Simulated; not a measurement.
# Ru2As4, PBE with spin-orbit coupling: a self-consistent calculation at fixed positions

Program: an electronic-structure code (development build), plane waves with its own PAW datasets. The cell is strained, with displaced atoms. It was generated, and needn't be a real material.

## Input

Lengths are in Å, energies in eV and positions fractional. Keys for the starting density, mixing and convergence are left out.

```yaml
crystal:
  lattice:
    - [5.546265, -0.025338, 0.08578]
    - [-0.028865, 6.311434, 0.061669]
    - [0.046913, 0.029606, 3.033588]
  atoms:
    - { symbol: Ru, position: [0.014434, 0.006744, 0.013293], spin: 2, spin_axis: [0.01546, 0.00976, 0.99983] }
    - { symbol: Ru, position: [0.516579, 0.507239, 0.521212], spin: 2, spin_axis: [0.01546, 0.00976, 0.99983] }
    - { symbol: As, position: [0.178771, 0.379673, 0.983154] }
    - { symbol: As, position: [0.843376, 0.639217, 0.996689] }
    - { symbol: As, position: [0.680337, 0.141371, 0.496815] }
    - { symbol: As, position: [0.303155, 0.857395, 0.515063] }
kpoints:
  mp_grid: { grid: [3, 3, 6], shift: [0.0, 0.5, 0.0] }
magnetization:
  noncollinear: true
  spin_orbit: true
scf:
  occupations: { method: fermi_dirac }
hamiltonian:
  pseudopotentials: { kind: paw_fr }
  xc: pbe
basis:
  ecutwfc: 420
```

## Result

- Free energy: -31187.4548 eV per cell, -5197.9091 eV per atom (its zero depends on the PAW datasets)
- Energy extrapolated to zero smearing: -31187.4430 eV per cell
- Valence electrons: 92
- k-points at the start of the run: 54
- Spin: spinor wavefunctions, with every site's spin moment under 0.01 μB

Electrons near each atom are the smooth valence density's integral over a sphere (radii in Å: Ru 1.40, As 1.40). The spheres may overlap, only waves up to 11 Å⁻¹ are summed, and the values aren't ionic charges.

| Atom | Electrons |
|---|---|
| Ru 1 | 15.41 |
| Ru 2 | 15.33 |
| As 3 | 14.18 |
| As 4 | 14.22 |
| As 5 | 14.08 |
| As 6 | 14.24 |

Long-wave Fourier components of the smooth valence density, as its integral over the cell times exp(-iG·r), in electrons:

| h k l | d, Å | Re | Im |
|---|---|---|---|
| 0 1 0 | 6.310 | -1.49 | 1.20 |
| 1 0 0 | 5.544 | 3.05 | -1.22 |
| 1 -1 0 | 4.185 | 8.55 | -2.49 |
| 1 1 0 | 4.145 | 12.6 | 0.16 |
| 0 2 0 | 3.155 | 14.4 | -1.62 |
| 0 0 1 | 3.032 | 0.05 | 2.52 |
| 2 0 0 | 2.772 | -5.64 | -3.51 |
| 0 1 1 | 2.754 | -7.45 | -2.32 |
| 1 -2 0 | 2.754 | -32.3 | -1.48 |
| 1 2 0 | 2.731 | 33.8 | -1.65 |
| 0 1 -1 | 2.712 | -6.69 | 2.35 |
| 1 0 1 | 2.696 | 35.0 | -3.55 |
| 1 0 -1 | 2.626 | 31.1 | -0.39 |
| 2 -1 0 | 2.547 | 19.0 | -1.06 |

This state isn't known to be the ground state.
